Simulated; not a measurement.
# Hg4I4, a composed functional: a self-consistent calculation at fixed positions

Program: an electronic-structure code (development build), plane waves with its own PAW datasets. The cell is a known structure type with other elements put in, at an estimated volume. It was generated, and needn't be a real material.

## Input

Lengths are in Å, energies in eV and positions fractional. Keys for the starting density, mixing and convergence are left out.

```yaml
crystal:
  lattice:
    - [7.131835, 0.0, 0.0]
    - [8.1e-05, 7.149786, 0.0]
    - [-0.000937, -0.001793, 7.34332]
  atoms:
    - { symbol: Hg, position: [0.25296, 0.25017, 0.25282] }
    - { symbol: Hg, position: [0.74702, 0.75017, 0.24717] }
    - { symbol: Hg, position: [0.24701, 0.74982, 0.75281] }
    - { symbol: Hg, position: [0.75296, 0.24982, 0.7472] }
    - { symbol: I, position: [0.50038, 0.49769, 0.99825] }
    - { symbol: I, position: [0.49965, 0.99769, 0.50174] }
    - { symbol: I, position: [0.99964, 0.50233, 0.49826] }
    - { symbol: I, position: [0.00039, 0.00233, 0.00175] }
kpoints:
  mp_grid: { grid: [2, 2, 1], shift: [0, 0, 0] }
magnetization:
  spin_polarized: false
scf:
  occupations: { method: fermi_dirac }
hamiltonian:
  pseudopotentials: { kind: paw }
  xc: { exchange: pbesol, correlation: pbesol, exx: { coeff: 0.088 } }
basis:
  ecutwfc: 420
```

## Result

The hybrid ran on the mesh above. Its free energy and density were then corrected to a 3×3×3 mesh, by adding the change that a PBEsol run showed between the two meshes.

- Free energy: -84494.9287 eV per cell, -10561.8661 eV per atom (its zero depends on the PAW datasets)
- Valence electrons: 148
- k-points at the start of the run: 4
- Spin: not polarised

Electrons near each atom are the smooth valence density's integral over a sphere (radii in Å: Hg 1.40, I 1.40). The spheres may overlap, only waves up to 11 Å⁻¹ are summed, and the values aren't ionic charges.

| Atom | Electrons |
|---|---|
| Hg 1 | 18.45 |
| Hg 2 | 18.45 |
| Hg 3 | 18.45 |
| Hg 4 | 18.45 |
| I 5 | 15.01 |
| I 6 | 15.01 |
| I 7 | 15.01 |
| I 8 | 15.01 |

Long-wave Fourier components of the smooth valence density, as its integral over the cell times exp(-iG·r), in electrons:

| h k l | d, Å | Re | Im |
|---|---|---|---|
| 0 1 -1 | 5.123 | 0.00 | 0.37 |
| 0 1 1 | 5.122 | 0.00 | 0.37 |
| 1 0 -1 | 5.116 | 0.00 | -0.64 |
| 1 0 1 | 5.116 | 0.00 | 0.64 |
| 1 1 0 | 5.049 | 0.00 | -0.05 |
| 1 -1 0 | 5.049 | 0.00 | -0.06 |
| 1 1 -1 | 4.161 | 50.6 | -61.6 |
| 1 -1 1 | 4.161 | 50.6 | -61.6 |
| 1 -1 -1 | 4.160 | 50.6 | 61.6 |
| 1 1 1 | 4.160 | 50.6 | 61.6 |
| 0 0 2 | 3.672 | -10.7 | 0.00 |
| 0 2 0 | 3.575 | -10.7 | -0.01 |
| 2 0 0 | 3.566 | -10.6 | -0.02 |
| 0 1 -2 | 3.267 | -0.01 | 0.94 |

This state isn't known to be the ground state.
